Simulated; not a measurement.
# WO2Sr2, a composed functional +U: a self-consistent calculation at fixed positions

Program: an electronic-structure code (development build), plane waves with its own PAW datasets. The cell is a known structure type with other elements put in, at an estimated volume. It was generated, and needn't be a real material.

## Input

Lengths are in Å, energies in eV and positions fractional. Keys for the starting density, mixing and convergence are left out.

```yaml
crystal:
  lattice:
    - [0.0, 3.70569102, 0.0]
    - [3.70569102, 0.0, 0.0]
    - [1.85284551, 1.85284551, -6.60501586]
  atoms:
    - { symbol: W, position: [0.0, 0.0, 0.0] }
    - { symbol: O, position: [0.1399, 0.1399, 0.7202] }
    - { symbol: O, position: [0.8601, 0.8601, 0.2798] }
    - { symbol: Sr, position: [0.3302, 0.3302, 0.3396] }
    - { symbol: Sr, position: [0.6698, 0.6698, 0.6604] }
kpoints:
  mp_grid: { grid: [5, 5, 3], shift: [0.0, 0.0, 0.0] }
magnetization:
  spin_polarized: false
scf:
  occupations: { method: fermi_dirac }
  lower_state_search: "off"
hamiltonian:
  pseudopotentials: { kind: paw }
  xc: { exchange: { pbe: 0.26, rpbe: 0.74 }, correlation: pbesol }
  hubbard:
    projectors: all-electron-ortho-atomic
    sites: [{ species: W, l: d, u: 4.63, j: 0.95 }]
basis:
  ecutwfc: 420
```

## Result

- Free energy: -18658.4053 eV per cell, -3731.6811 eV per atom (its zero depends on the PAW datasets)
- Energy extrapolated to zero smearing: -18658.3421 eV per cell
- Valence electrons: 46
- k-points at the start of the run: 24
- Spin: not polarised

Electrons near each atom are the smooth valence density's integral over a sphere (radii in Å: W 1.40, O 0.95, Sr 1.40). The spheres may overlap, only waves up to 11 Å⁻¹ are summed, and the values aren't ionic charges.

| Atom | Electrons |
|---|---|
| W 1 | 12.83 |
| O 2 | 5.79 |
| O 3 | 5.79 |
| Sr 4 | 8.23 |
| Sr 5 | 8.23 |

Eigenvalues of the Hubbard occupation matrices (for one spin):

- W 1 5d: 0.26 0.26 0.44 0.49 0.94

Long-wave Fourier components of the smooth valence density, as its integral over the cell times exp(-iG·r), in electrons:

| h k l | d, Å | Re | Im |
|---|---|---|---|
| 0 0 1 | 6.605 | 1.35 | 0.00 |
| 0 1 0 | 3.568 | 9.33 | 0.00 |
| 0 1 1 | 3.568 | 9.34 | 0.00 |
| 1 0 0 | 3.568 | 9.33 | 0.00 |
| 1 0 1 | 3.568 | 9.34 | 0.00 |
| 0 0 2 | 3.303 | -4.86 | 0.00 |
| 0 1 2 | 2.835 | 7.82 | 0.00 |
| 0 1 -1 | 2.835 | 7.81 | 0.00 |
| 1 0 2 | 2.835 | 7.82 | 0.00 |
| 1 0 -1 | 2.835 | 7.81 | 0.00 |
| 1 1 1 | 2.620 | 22.1 | 0.00 |
| 1 -1 0 | 2.620 | 22.1 | 0.00 |
| 1 1 0 | 2.436 | 0.27 | 0.00 |
| 1 1 2 | 2.436 | 0.27 | 0.00 |

This state isn't known to be the ground state.
